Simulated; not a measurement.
# CuNiO2, PBE: a self-consistent calculation at fixed positions

Program: an electronic-structure code (development build), plane waves with its own PAW datasets. The cell is a known structure type with other elements put in, then strained and with its atoms displaced. It was generated, and needn't be a real material.

## Input

Lengths are in Å, energies in eV and positions fractional. Keys for the starting density, mixing and convergence are left out.

```yaml
crystal:
  lattice:
    - [0.685149, -2.754056, -0.012592]
    - [5.35546, 2.769428, -0.05728]
    - [-0.717614, 1.296433, 2.445225]
  atoms:
    - { symbol: Cu, position: [2.8e-05, 0.996348, 0.996016] }
    - { symbol: Ni, position: [0.992138, 0.491425, 0.490711] }
    - { symbol: O, position: [0.242244, 0.338703, 0.136936] }
    - { symbol: O, position: [0.776792, 0.65771, 0.882785] }
kpoints:
  mp_grid: { grid: [8, 3, 7], shift: [0.0, 0.0, 0.0] }
magnetization:
  spin_polarized: false
scf:
  occupations: { method: fermi_dirac, width: 0.1028 }
  lower_state_search: "off"
hamiltonian:
  pseudopotentials: { kind: paw }
  xc: pbe
basis:
  ecutwfc: 420
```

## Result

- Free energy: -13597.1543 eV per cell, -3399.2886 eV per atom (its zero depends on the PAW datasets)
- Energy extrapolated to zero smearing: -13597.1081 eV per cell
- Valence electrons: 49
- k-points at the start of the run: 85
- Spin: not polarised

Electrons near each atom are the smooth valence density's integral over a sphere (radii in Å: Cu 1.40, Ni 1.38, O 0.95). The spheres may overlap, only waves up to 11 Å⁻¹ are summed, and the values aren't ionic charges.

| Atom | Electrons |
|---|---|
| Cu 1 | 18.54 |
| Ni 2 | 19.11 |
| O 3 | 5.74 |
| O 4 | 5.69 |

Long-wave Fourier components of the smooth valence density, as its integral over the cell times exp(-iG·r), in electrons:

| h k l | d, Å | Re | Im |
|---|---|---|---|
| 0 1 0 | 5.785 | -4.87 | -0.54 |
| 0 2 0 | 2.892 | 23.8 | 1.99 |
| 1 0 -1 | 2.451 | 6.90 | -0.21 |
| 0 0 1 | 2.435 | 6.21 | -0.70 |
| 1 -1 0 | 2.430 | 6.78 | -0.66 |
| 0 1 -1 | 2.390 | 26.4 | 0.04 |
| 1 -1 -1 | 2.366 | 25.3 | -1.36 |
| 1 0 0 | 2.352 | 25.3 | 0.52 |
| 1 1 -1 | 2.161 | 16.9 | 0.39 |
| 1 -2 0 | 2.143 | 16.8 | -0.68 |
| 0 1 1 | 2.122 | 16.5 | 2.12 |
| 0 2 -1 | 2.037 | -4.77 | -0.77 |
| 1 -2 -1 | 1.998 | -4.33 | 0.52 |
| 1 1 0 | 1.992 | -4.34 | -0.56 |

This state isn't known to be the ground state.
